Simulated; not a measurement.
# F6FeNb, PBE: a self-consistent calculation at fixed positions

Program: an electronic-structure code (development build), plane waves with its own PAW datasets. The cell matches entry 1000244 of the Crystallography Open Database, at 1.013 times its volume per atom.

## Input

Lengths are in Å, energies in eV and positions fractional. Keys for the starting density, mixing and convergence are left out.

```yaml
crystal:
  lattice:
    - [2.708422, 4.69112, 0.0]
    - [-2.708422, 4.69112, 0.0]
    - [0.0, -3.127413, 4.735023]
  atoms:
    - { symbol: F, position: [0.3557, 0.1713, 0.2649] }
    - { symbol: F, position: [0.7379, 0.3557, 0.2649] }
    - { symbol: F, position: [0.1713, 0.7379, 0.2649] }
    - { symbol: F, position: [0.6443, 0.8287, 0.7351] }
    - { symbol: F, position: [0.2621, 0.6443, 0.7351] }
    - { symbol: F, position: [0.8287, 0.2621, 0.7351] }
    - { symbol: Fe, position: [0.0, 0.0, 0.0] }
    - { symbol: Nb, position: [0.5, 0.5, 0.5] }
kpoints:
  mp_grid: { grid: [4, 4, 4], shift: [0.0, 0.0, 0.0] }
magnetization:
  spin_polarized: false
scf:
  occupations: { method: cold, width: 0.1756 }
  lower_state_search: "off"
hamiltonian:
  pseudopotentials: { kind: paw }
  xc: pbe
basis:
  ecutwfc: 420
```

## Result

- Free energy: -13885.1232 eV per cell, -1735.6404 eV per atom (its zero depends on the PAW datasets)
- Energy extrapolated to zero smearing: -13885.1065 eV per cell
- Valence electrons: 71
- k-points at the start of the run: 14
- Spin: not polarised

Electrons near each atom are the smooth valence density's integral over a sphere (radii in Å: F 0.96, Fe 1.40, Nb 1.40). The spheres may overlap, only waves up to 11 Å⁻¹ are summed, and the values aren't ionic charges.

| Atom | Electrons |
|---|---|
| F 1 | 6.74 |
| F 2 | 6.74 |
| F 3 | 6.74 |
| F 4 | 6.74 |
| F 5 | 6.74 |
| F 6 | 6.74 |
| Fe 7 | 15.29 |
| Nb 8 | 12.27 |

Long-wave Fourier components of the smooth valence density, as its integral over the cell times exp(-iG·r), in electrons:

| h k l | d, Å | Re | Im |
|---|---|---|---|
| 0 0 1 | 4.735 | 0.69 | 0.00 |
| 1 0 0 | 4.455 | 1.60 | 0.00 |
| 1 1 -1 | 4.455 | 1.60 | 0.00 |
| 0 1 0 | 4.455 | 1.60 | 0.00 |
| 1 0 -1 | 3.914 | 29.4 | 0.00 |
| 0 1 -1 | 3.914 | 29.4 | 0.00 |
| 1 1 0 | 3.914 | 29.4 | 0.00 |
| 0 1 1 | 2.831 | 10.4 | 0.00 |
| 1 0 1 | 2.831 | 10.4 | 0.00 |
| 1 1 -2 | 2.831 | 10.4 | 0.00 |
| 2 1 -1 | 2.708 | 3.81 | 0.00 |
| 1 2 -1 | 2.708 | 3.81 | 0.00 |
| 1 -1 0 | 2.708 | 3.81 | 0.00 |
| 0 1 -2 | 2.430 | 5.71 | 0.00 |

This state isn't known to be the ground state.
